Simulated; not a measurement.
# NaO8P2Cs, PBE: a self-consistent calculation at fixed positions

Program: an electronic-structure code (development build), plane waves with its own PAW datasets. The cell is a known structure type with other elements put in, then strained and with its atoms displaced. It was generated, and needn't be a real material.

## Input

Lengths are in Å, energies in eV and positions fractional. Keys for the starting density, mixing and convergence are left out.

```yaml
crystal:
  lattice:
    - [4.413854, 2.635512, -0.089495]
    - [4.359027, -2.544476, -0.074571]
    - [0.666817, 0.030375, -8.724274]
  atoms:
    - { symbol: Na, position: [0.997832, 0.002518, 0.500788] }
    - { symbol: O, position: [0.7913, 0.789897, 0.580516] }
    - { symbol: O, position: [0.215977, 0.213649, 0.419827] }
    - { symbol: O, position: [0.670817, 0.689648, 0.852002] }
    - { symbol: O, position: [0.325669, 0.316364, 0.148472] }
    - { symbol: O, position: [0.30879, 0.788833, 0.646488] }
    - { symbol: O, position: [0.218855, 0.682165, 0.353032] }
    - { symbol: O, position: [0.688001, 0.21026, 0.35345] }
    - { symbol: O, position: [0.792013, 0.310165, 0.646365] }
    - { symbol: P, position: [0.640709, 0.645546, 0.691647] }
    - { symbol: P, position: [0.362049, 0.355931, 0.306874] }
    - { symbol: Cs, position: [0.000609, 0.00052, 0.999589] }
kpoints:
  mp_grid: { grid: [4, 4, 2], shift: [0.5, 0.0, 0.5] }
magnetization:
  spin_polarized: false
scf:
  occupations: { method: fermi_dirac }
  lower_state_search: "off"
hamiltonian:
  pseudopotentials: { kind: paw }
  xc: pbe
basis:
  ecutwfc: 420
```

## Result

- Free energy: -13203.5983 eV per cell, -1100.2999 eV per atom (its zero depends on the PAW datasets)
- Energy extrapolated to zero smearing: -13203.3580 eV per cell
- Valence electrons: 76
- k-points at the start of the run: 16
- Spin: not polarised

Electrons near each atom are the smooth valence density's integral over a sphere (radii in Å: Na 1.40, O 0.95, P 1.39, Cs 1.40). The spheres may overlap, only waves up to 11 Å⁻¹ are summed, and the values aren't ionic charges.

| Atom | Electrons |
|---|---|
| Na 1 | 10.07 |
| O 2 | 5.73 |
| O 3 | 5.74 |
| O 4 | 5.85 |
| O 5 | 5.87 |
| O 6 | 5.70 |
| O 7 | 5.76 |
| O 8 | 5.73 |
| O 9 | 5.73 |
| P 10 | 9.89 |
| P 11 | 10.36 |
| Cs 12 | 6.69 |

Long-wave Fourier components of the smooth valence density, as its integral over the cell times exp(-iG·r), in electrons:

| h k l | d, Å | Re | Im |
|---|---|---|---|
| 0 0 1 | 8.710 | -21.2 | 0.03 |
| 1 0 0 | 4.495 | 5.33 | -0.13 |
| 0 1 0 | 4.415 | 6.29 | -0.17 |
| 1 1 0 | 4.367 | 12.5 | 0.37 |
| 0 0 2 | 4.355 | 5.57 | -0.10 |
| 1 0 1 | 4.084 | -21.9 | 0.41 |
| 1 1 1 | 4.061 | 10.1 | -0.24 |
| 0 1 1 | 4.009 | -21.8 | 0.67 |
| 1 0 -1 | 3.911 | 10.1 | -0.52 |
| 0 1 -1 | 3.871 | 10.8 | -0.20 |
| 1 1 -1 | 3.763 | -26.0 | -0.26 |
| 1 1 2 | 3.241 | 2.02 | -0.20 |
| 1 0 2 | 3.215 | 16.5 | -0.56 |
| 0 1 2 | 3.170 | 15.8 | -0.28 |

This state isn't known to be the ground state.
